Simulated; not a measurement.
# La2B12, a composed functional: a self-consistent calculation at fixed positions

Program: an electronic-structure code (development build), plane waves with its own PAW datasets. The cell is strained, with displaced atoms. It was generated, and needn't be a real material.

## Input

Lengths are in Å, energies in eV and positions fractional. Keys for the starting density, mixing and convergence are left out.

```yaml
crystal:
  lattice:
    - [4.063043, -0.004605, -4.059467]
    - [0.008247, 4.038466, 0.012852]
    - [4.056242, 0.0211, 4.052665]
  atoms:
    - { symbol: La, position: [0.005898, 0.984735, 0.009439] }
    - { symbol: La, position: [0.519704, 0.049847, 0.498195] }
    - { symbol: B, position: [0.341802, 0.504512, 0.843388] }
    - { symbol: B, position: [0.842539, 0.491521, 0.363387] }
    - { symbol: B, position: [0.005537, 0.172631, 0.507484] }
    - { symbol: B, position: [0.49703, 0.188178, 0.964262] }
    - { symbol: B, position: [0.153393, 0.485777, 0.646419] }
    - { symbol: B, position: [0.658456, 0.505025, 0.141445] }
    - { symbol: B, position: [0.998939, 0.795306, 0.507849] }
    - { symbol: B, position: [0.500942, 0.791318, 0.014892] }
    - { symbol: B, position: [0.143684, 0.489697, 0.351475] }
    - { symbol: B, position: [0.63746, 0.497592, 0.851545] }
    - { symbol: B, position: [0.353718, 0.537284, 0.142755] }
    - { symbol: B, position: [0.837814, 0.502951, 0.62405] }
kpoints:
  mp_grid: { grid: [3, 5, 3], shift: [0.5, 0.0, 0.0] }
magnetization:
  spin_polarized: false
scf:
  occupations: { method: fermi_dirac }
  lower_state_search: "off"
hamiltonian:
  pseudopotentials: { kind: paw }
  xc: { exchange: r2scan, correlation: pbe }
basis:
  ecutwfc: 500
```

## Result

- Free energy: -14414.3991 eV per cell, -1029.5999 eV per atom (its zero depends on the PAW datasets)
- Energy extrapolated to zero smearing: -14414.3780 eV per cell
- Valence electrons: 58
- k-points at the start of the run: 23
- Spin: not polarised

Electrons near each atom are the smooth valence density's integral over a sphere (radii in Å: La 1.40, B 1.15). The spheres may overlap, only waves up to 11 Å⁻¹ are summed, and the values aren't ionic charges.

| Atom | Electrons |
|---|---|
| La 1 | 8.24 |
| La 2 | 8.29 |
| B 3 | 3.85 |
| B 4 | 3.97 |
| B 5 | 3.80 |
| B 6 | 3.67 |
| B 7 | 3.81 |
| B 8 | 3.76 |
| B 9 | 3.96 |
| B 10 | 4.06 |
| B 11 | 3.70 |
| B 12 | 3.88 |
| B 13 | 3.79 |
| B 14 | 3.92 |

Long-wave Fourier components of the smooth valence density, as its integral over the cell times exp(-iG·r), in electrons:

| h k l | d, Å | Re | Im |
|---|---|---|---|
| 1 0 0 | 5.744 | -0.16 | 0.72 |
| 0 0 1 | 5.734 | -0.49 | 0.04 |
| 1 0 1 | 4.060 | -1.45 | -2.02 |
| 1 0 -1 | 4.056 | -2.14 | -0.60 |
| 0 1 0 | 4.038 | -1.58 | -0.87 |
| 0 1 1 | 3.313 | 1.08 | 2.13 |
| 1 -1 0 | 3.306 | 0.28 | -1.32 |
| 1 1 0 | 3.301 | 0.83 | 1.71 |
| 0 1 -1 | 3.290 | -0.47 | 2.58 |
| 2 0 0 | 2.872 | 8.91 | -1.39 |
| 1 -1 -1 | 2.871 | 8.60 | 0.46 |
| 1 1 1 | 2.869 | 8.28 | -1.58 |
| 0 0 2 | 2.867 | 10.1 | -0.44 |
| 1 -1 1 | 2.857 | 9.10 | 1.04 |

This state isn't known to be the ground state.
